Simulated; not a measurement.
# B3HfCa4N6, r2SCAN: a self-consistent calculation at fixed positions

Program: an electronic-structure code (development build), plane waves with its own PAW datasets. The cell is a known structure type with other elements put in, then strained and with its atoms displaced. It was generated, and needn't be a real material.

## Input

Lengths are in Å, energies in eV and positions fractional. Keys for the starting density, mixing and convergence are left out.

```yaml
crystal:
  lattice:
    - [-3.536302, 3.65546, 3.587507]
    - [3.556914, -3.578365, 3.531024]
    - [3.510875, 3.552938, -3.510412]
  atoms:
    - { symbol: B, position: [0.003501, 0.523383, 0.529613] }
    - { symbol: B, position: [0.508547, 0.013163, 0.498316] }
    - { symbol: B, position: [0.485921, 0.469138, 0.970432] }
    - { symbol: Hf, position: [0.982212, 0.976771, 0.984982] }
    - { symbol: Ca, position: [0.523962, 0.52724, 0.517966] }
    - { symbol: Ca, position: [0.485023, 0.96199, 0.993268] }
    - { symbol: Ca, position: [0.025504, 0.025799, 0.501782] }
    - { symbol: Ca, position: [0.969159, 0.490592, 0.990108] }
    - { symbol: "N", position: [0.984491, 0.354646, 0.344759] }
    - { symbol: "N", position: [0.283096, 0.969571, 0.284262] }
    - { symbol: "N", position: [0.026593, 0.705443, 0.716004] }
    - { symbol: "N", position: [0.715567, 0.000925, 0.714425] }
    - { symbol: "N", position: [0.314143, 0.322709, 0.023886] }
    - { symbol: "N", position: [0.706714, 0.708248, 0.023353] }
kpoints:
  mp_grid: { grid: [4, 4, 4], shift: [0.5, 0.0, 0.5] }
magnetization:
  spin_polarized: false
scf:
  occupations: { method: gaussian, width: 0.0278 }
  lower_state_search: "off"
hamiltonian:
  pseudopotentials: { kind: paw }
  xc: r2scan
basis:
  ecutwfc: 500
```

## Result

- Free energy: -25812.3833 eV per cell, -1843.7417 eV per atom (its zero depends on the PAW datasets)
- Energy extrapolated to zero smearing: -25812.3833 eV per cell
- Valence electrons: 105
- k-points at the start of the run: 32
- Spin: not polarised

Electrons near each atom are the smooth valence density's integral over a sphere (radii in Å: B 1.15, Hf 1.40, Ca 1.40, N 1.02). The spheres may overlap, only waves up to 11 Å⁻¹ are summed, and the values aren't ionic charges.

| Atom | Electrons |
|---|---|
| B 1 | 5.51 |
| B 2 | 3.43 |
| B 3 | 3.98 |
| Hf 4 | 24.61 |
| Ca 5 | 8.59 |
| Ca 6 | 8.61 |
| Ca 7 | 8.60 |
| Ca 8 | 8.63 |
| N 9 | 5.32 |
| N 10 | 5.09 |
| N 11 | 5.45 |
| N 12 | 5.06 |
| N 13 | 5.14 |
| N 14 | 5.14 |

Long-wave Fourier components of the smooth valence density, as its integral over the cell times exp(-iG·r), in electrons:

| h k l | d, Å | Re | Im |
|---|---|---|---|
| 1 0 0 | 5.120 | 23.8 | 2.92 |
| 1 -1 0 | 5.064 | 21.3 | -1.42 |
| 0 1 0 | 5.030 | 21.3 | 6.12 |
| 0 0 1 | 5.028 | 23.3 | 4.07 |
| 0 1 -1 | 5.010 | 22.7 | 3.34 |
| 1 0 -1 | 5.000 | 21.4 | 0.71 |
| 1 -1 1 | 3.603 | 7.54 | 0.76 |
| 1 1 -1 | 3.559 | 8.61 | 3.88 |
| 1 -1 -1 | 3.534 | 9.69 | -3.47 |
| 2 -1 0 | 2.952 | 3.17 | -0.97 |
| 1 0 1 | 2.943 | 4.89 | 4.32 |
| 1 1 0 | 2.931 | 6.92 | -0.12 |
| 2 0 -1 | 2.927 | 4.59 | 6.80 |
| 1 -2 1 | 2.915 | 3.64 | 1.41 |

This state isn't known to be the ground state.
